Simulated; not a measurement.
# Ga10Mn4, PBE: a self-consistent calculation at fixed positions

Program: an electronic-structure code (development build), plane waves with its own PAW datasets. The cell is strained, with displaced atoms. It was generated, and needn't be a real material.

## Input

Lengths are in Å, energies in eV and positions fractional. Keys for the starting density, mixing and convergence are left out.

```yaml
crystal:
  lattice:
    - [9.045953, 0.043977, -0.042285]
    - [0.043977, 9.119213, 0.04079]
    - [-0.012932, 0.012475, 2.79407]
  atoms:
    - { symbol: Ga, position: [0.499988, 0.016882, 0.981724] }
    - { symbol: Ga, position: [0.037363, 0.472628, 0.955296] }
    - { symbol: Ga, position: [0.171501, 0.06938, 0.955843] }
    - { symbol: Ga, position: [0.912017, 0.228871, 0.038106] }
    - { symbol: Ga, position: [0.787935, 0.902508, 0.067155] }
    - { symbol: Ga, position: [0.053529, 0.77812, 0.945858] }
    - { symbol: Ga, position: [0.757125, 0.429584, 0.952869] }
    - { symbol: Ga, position: [0.429501, 0.329317, 0.985286] }
    - { symbol: Ga, position: [0.275325, 0.549325, 0.984839] }
    - { symbol: Ga, position: [0.551939, 0.67493, 0.087551] }
    - { symbol: Mn, position: [0.658676, 0.188124, 0.597894] }
    - { symbol: Mn, position: [0.844872, 0.697051, 0.569966] }
    - { symbol: Mn, position: [0.316783, 0.833952, 0.425557] }
    - { symbol: Mn, position: [0.160459, 0.308075, 0.50066] }
kpoints:
  mp_grid: { grid: [2, 2, 6], shift: [0.0, 0.0, 0.5] }
magnetization:
  spin_polarized: false
scf:
  occupations: { method: fermi_dirac }
  lower_state_search: "off"
hamiltonian:
  pseudopotentials: { kind: paw }
  xc: pbe
basis:
  ecutwfc: 420
```

## Result

- Free energy: -53421.8300 eV per cell, -3815.8450 eV per atom (its zero depends on the PAW datasets)
- Energy extrapolated to zero smearing: -53421.5121 eV per cell
- Valence electrons: 190
- k-points at the start of the run: 12
- Spin: not polarised

Electrons near each atom are the smooth valence density's integral over a sphere (radii in Å: Ga 1.40, Mn 1.40). The spheres may overlap, only waves up to 11 Å⁻¹ are summed, and the values aren't ionic charges.

| Atom | Electrons |
|---|---|
| Ga 1 | 12.06 |
| Ga 2 | 12.57 |
| Ga 3 | 11.97 |
| Ga 4 | 12.24 |
| Ga 5 | 12.09 |
| Ga 6 | 12.16 |
| Ga 7 | 12.16 |
| Ga 8 | 12.00 |
| Ga 9 | 12.21 |
| Ga 10 | 11.84 |
| Mn 11 | 14.45 |
| Mn 12 | 14.64 |
| Mn 13 | 14.23 |
| Mn 14 | 14.73 |

Long-wave Fourier components of the smooth valence density, as its integral over the cell times exp(-iG·r), in electrons:

| h k l | d, Å | Re | Im |
|---|---|---|---|
| 0 1 0 | 9.119 | -6.40 | -3.72 |
| 1 0 0 | 9.045 | 8.42 | -1.86 |
| 1 1 0 | 6.453 | -12.5 | 3.12 |
| 1 -1 0 | 6.391 | -10.9 | 1.77 |
| 0 2 0 | 4.559 | -20.4 | 9.40 |
| 2 0 0 | 4.523 | -11.0 | -1.66 |
| 1 2 0 | 4.087 | 1.42 | -3.14 |
| 2 1 0 | 4.067 | -18.8 | -4.49 |
| 1 -2 0 | 4.056 | -16.8 | -17.3 |
| 2 -1 0 | 4.036 | 18.1 | -2.63 |
| 2 2 0 | 3.227 | -22.8 | -14.0 |
| 2 -2 0 | 3.195 | 7.82 | 3.04 |
| 0 3 0 | 3.039 | 0.94 | -5.85 |
| 3 0 0 | 3.015 | -17.9 | -6.99 |

This state isn't known to be the ground state.
